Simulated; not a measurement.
# O4I2Bi2Ba2, PBE: a self-consistent calculation at fixed positions

Program: an electronic-structure code (development build), plane waves with its own PAW datasets. The cell is strained, with displaced atoms. It was generated, and needn't be a real material.

## Input

Lengths are in Å, energies in eV and positions fractional. Keys for the starting density, mixing and convergence are left out.

```yaml
crystal:
  lattice:
    - [6.037511, 0.061064, 0.055346]
    - [2.947981, -6.865394, -0.029648]
    - [-0.05326, -0.047592, -5.79259]
  atoms:
    - { symbol: O, position: [0.223599, 0.032504, 0.954975] }
    - { symbol: O, position: [0.686125, 0.997169, 0.477215] }
    - { symbol: O, position: [0.711275, 0.043909, 0.033096] }
    - { symbol: O, position: [0.244701, 0.016355, 0.502588] }
    - { symbol: I, position: [0.789147, 0.508665, 0.767351] }
    - { symbol: I, position: [0.268499, 0.499678, 0.17679] }
    - { symbol: Bi, position: [0.124439, 0.865778, 0.756308] }
    - { symbol: Bi, position: [0.960084, 0.12892, 0.259394] }
    - { symbol: Ba, position: [0.337318, 0.234284, 0.699706] }
    - { symbol: Ba, position: [0.611321, 0.825254, 0.208591] }
kpoints:
  mp_grid: { grid: [3, 3, 3], shift: [0.5, 0.5, 0.0] }
magnetization:
  spin_polarized: false
scf:
  occupations: { method: fermi_dirac }
  lower_state_search: "off"
hamiltonian:
  pseudopotentials: { kind: paw }
  xc: pbe
basis:
  ecutwfc: 420
```

## Result

- Free energy: -53990.8163 eV per cell, -5399.0816 eV per atom (its zero depends on the PAW datasets)
- Energy extrapolated to zero smearing: -53990.8162 eV per cell
- Valence electrons: 108
- k-points at the start of the run: 14
- Spin: not polarised

Electrons near each atom are the smooth valence density's integral over a sphere (radii in Å: O 0.95, I 1.40, Bi 1.40, Ba 1.40). The spheres may overlap, only waves up to 11 Å⁻¹ are summed, and the values aren't ionic charges.

| Atom | Electrons |
|---|---|
| O 1 | 5.76 |
| O 2 | 5.59 |
| O 3 | 5.61 |
| O 4 | 5.76 |
| I 5 | 15.16 |
| I 6 | 15.15 |
| Bi 7 | 12.89 |
| Bi 8 | 12.74 |
| Ba 9 | 7.57 |
| Ba 10 | 7.68 |

Long-wave Fourier components of the smooth valence density, as the integral over the cell of the density times exp(-iG·r), in electrons:

| h k l | d, Å | Re | Im |
|---|---|---|---|
| 0 1 0 | 6.894 | 14.0 | -2.97 |
| 0 0 1 | 5.791 | 7.16 | 1.00 |
| 1 0 0 | 5.571 | 10.2 | -7.45 |
| 1 1 0 | 5.489 | 3.76 | -4.94 |
| 0 1 1 | 4.470 | -13.2 | -1.90 |
| 0 1 -1 | 4.399 | -1.75 | 5.73 |
| 1 0 -1 | 4.062 | 3.41 | -5.82 |
| 1 1 -1 | 4.004 | -13.3 | 6.91 |
| 1 0 1 | 3.969 | -2.22 | 2.02 |
| 1 1 1 | 3.964 | 18.8 | 0.80 |
| 1 -1 0 | 3.693 | 6.15 | 0.33 |
| 1 2 0 | 3.622 | 8.87 | -3.10 |
| 0 2 0 | 3.447 | 32.5 | -3.91 |
| 1 -1 -1 | 3.148 | -43.9 | 8.86 |

This state isn't known to be the ground state.
